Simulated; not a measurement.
# Mo10Si2B4, a composed functional: a self-consistent calculation at fixed positions

Program: an electronic-structure code (development build), plane waves with its own PAW datasets. The cell is a crystal's, with a point defect. It was generated, and needn't be a real material.

## Input

Lengths are in Å, energies in eV and positions fractional. Keys for the starting density, mixing and convergence are left out.

```yaml
crystal:
  lattice:
    - [0.059026, 6.005781, -0.059992]
    - [6.145603, 0.059026, 0.032809]
    - [3.072156, 3.087549, -5.838636]
  atoms:
    - { symbol: Mo, position: [0.81069, 0.309189, 0.732965] }
    - { symbol: Si, position: [0.290208, 0.466441, 0.741379] }
    - { symbol: Mo, position: [0.467716, 0.970043, 0.721019] }
    - { symbol: Mo, position: [0.967268, 0.818121, 0.711326] }
    - { symbol: Mo, position: [0.689518, 0.534568, 0.278185] }
    - { symbol: Mo, position: [0.193606, 0.701879, 0.269205] }
    - { symbol: Mo, position: [0.040535, 0.220497, 0.264101] }
    - { symbol: Mo, position: [0.513196, 0.006647, 0.27855] }
    - { symbol: Mo, position: [0.986631, 0.984601, 0.016553] }
    - { symbol: Mo, position: [0.508382, 0.507596, 0.003656] }
    - { symbol: B, position: [0.887459, 0.384548, 0.99526] }
    - { symbol: B, position: [0.374802, 0.132194, 0.996328] }
    - { symbol: B, position: [0.115226, 0.64327, 0.989665] }
    - { symbol: B, position: [0.626065, 0.865766, 0.005305] }
    - { symbol: Mo, position: [0.252712, 0.240119, 0.506367] }
    - { symbol: Si, position: [0.752554, 0.734189, 0.512624] }
kpoints:
  mp_grid: { grid: [4, 4, 3], shift: [0.0, 0.0, 0.5] }
magnetization:
  spin_polarized: false
scf:
  occupations: { method: cold, width: 0.0225 }
  lower_state_search: "off"
hamiltonian:
  pseudopotentials: { kind: paw }
  xc: { exchange: { pbe: 0.41, rpw86: 0.59 }, correlation: pbe }
basis:
  ecutwfc: 420
```

## Result

- Free energy: -51717.1111 eV per cell, -3232.3194 eV per atom (its zero depends on the PAW datasets)
- Energy extrapolated to zero smearing: -51717.1114 eV per cell
- Valence electrons: 160
- k-points at the start of the run: 26
- Spin: not polarised

Electrons near each atom are the smooth valence density's integral over a sphere (radii in Å: Mo 1.40, Si 1.40, B 1.15). The spheres may overlap, only waves up to 11 Å⁻¹ are summed, and the values aren't ionic charges.

| Atom | Electrons |
|---|---|
| Mo 1 | 12.78 |
| Si 2 | 3.42 |
| Mo 3 | 12.76 |
| Mo 4 | 12.81 |
| Mo 5 | 12.82 |
| Mo 6 | 12.83 |
| Mo 7 | 12.75 |
| Mo 8 | 12.76 |
| Mo 9 | 13.02 |
| Mo 10 | 12.99 |
| B 11 | 2.97 |
| B 12 | 2.93 |
| B 13 | 3.01 |
| B 14 | 3.06 |
| Mo 15 | 13.20 |
| Si 16 | 3.88 |

Long-wave Fourier components of the smooth valence density, as its integral over the cell times exp(-iG·r), in electrons:

| h k l | d, Å | Re | Im |
|---|---|---|---|
| 0 0 1 | 5.824 | 5.53 | -9.66 |
| 0 1 0 | 5.459 | 8.57 | -3.78 |
| 0 1 1 | 5.411 | -2.11 | 17.2 |
| 1 0 1 | 5.380 | -9.09 | 11.8 |
| 1 0 0 | 5.295 | 3.02 | -1.18 |
| 1 1 1 | 4.337 | 16.0 | 1.68 |
| 1 -1 0 | 4.253 | 5.29 | -7.32 |
| 1 1 2 | 3.489 | 8.44 | 9.12 |
| 1 -1 1 | 3.470 | 13.3 | -1.01 |
| 1 1 0 | 3.468 | 2.90 | -10.2 |
| 1 -1 -1 | 3.400 | 0.37 | 6.31 |
| 0 1 -1 | 3.298 | -2.98 | -0.49 |
| 1 0 2 | 3.290 | -1.62 | -15.0 |
| 0 1 2 | 3.266 | -4.40 | -12.6 |

This state isn't known to be the ground state.
